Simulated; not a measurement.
# La2RuO4, PBE +U with spin-orbit coupling: a self-consistent calculation at fixed positions

Program: an electronic-structure code (development build), plane waves with its own PAW datasets. The cell is a known structure type with other elements put in, then strained and with its atoms displaced. It was generated, and needn't be a real material.

## Input

Lengths are in Å, energies in eV and positions fractional. Keys for the starting density, mixing and convergence are left out.

```yaml
crystal:
  lattice:
    - [-0.025189, 3.787725, 0.127706]
    - [3.975698, -0.025189, -0.016665]
    - [2.002702, 1.670934, -6.391424]
  atoms:
    - { symbol: La, position: [0.17699, 0.105068, 0.714566] }
    - { symbol: La, position: [0.874097, 0.842848, 0.262821] }
    - { symbol: Ru, position: [0.502175, 0.49826, 0.982516], spin: 2, spin_axis: [0.29012, 0.24205, -0.92587] }
    - { symbol: O, position: [0.535526, 0.008314, 0.993751] }
    - { symbol: O, position: [0.033535, 0.518828, 0.985637] }
    - { symbol: O, position: [0.305767, 0.342704, 0.318167] }
    - { symbol: O, position: [0.647447, 0.685387, 0.677443] }
kpoints:
  mp_grid: { grid: [5, 5, 3], shift: [0.0, 0.5, 0.0] }
magnetization:
  noncollinear: true
  spin_orbit: true
scf:
  occupations: { method: fermi_dirac }
hamiltonian:
  pseudopotentials: { kind: paw_fr }
  xc: pbe
  hubbard:
    sites: [{ species: Ru, l: d, u_eff: 0.8 }]
    projectors: all-electron-ortho-atomic
basis:
  ecutwfc: 420
```

## Result

- Free energy: -20665.6182 eV per cell, -2952.2312 eV per atom (its zero depends on the PAW datasets)
- Energy extrapolated to zero smearing: -20665.5873 eV per cell
- Valence electrons: 62
- k-points at the start of the run: 75
- Spin: spinor wavefunctions, with every site's spin moment under 0.01 μB

Electrons near each atom are the smooth valence density's integral over a sphere (radii in Å: La 1.40, Ru 1.40, O 0.95). The spheres may overlap, only waves up to 11 Å⁻¹ are summed, and the values aren't ionic charges.

| Atom | Electrons |
|---|---|
| La 1 | 8.26 |
| La 2 | 8.22 |
| Ru 3 | 16.34 |
| O 4 | 5.80 |
| O 5 | 5.90 |
| O 6 | 5.61 |
| O 7 | 5.67 |

Eigenvalues of the Hubbard occupation matrices (spin and orbital together):

- Ru 3 4d: 0.35 0.35 0.36 0.36 0.86 0.86 0.89 0.89 0.91 0.91

Long-wave Fourier components of the smooth valence density, as its integral over the cell times exp(-iG·r), in electrons:

| h k l | d, Å | Re | Im |
|---|---|---|---|
| 0 0 1 | 6.436 | 18.0 | 2.04 |
| 0 1 1 | 3.807 | -10.6 | 0.84 |
| 0 1 0 | 3.790 | -8.67 | 1.89 |
| 1 0 0 | 3.695 | -9.73 | -1.51 |
| 1 0 1 | 3.565 | -9.17 | -2.31 |
| 0 0 2 | 3.218 | 4.67 | 2.04 |
| 1 0 -1 | 2.935 | -7.39 | 3.81 |
| 0 1 2 | 2.928 | -6.84 | -4.86 |
| 0 1 -1 | 2.905 | -6.75 | -0.05 |
| 1 -1 0 | 2.757 | 15.3 | 0.68 |
| 1 0 2 | 2.748 | -5.86 | 0.26 |
| 1 1 1 | 2.723 | 15.6 | 4.04 |
| 1 -1 -1 | 2.585 | -4.62 | 0.34 |
| 1 1 0 | 2.547 | -5.03 | 2.10 |

This state isn't known to be the ground state.
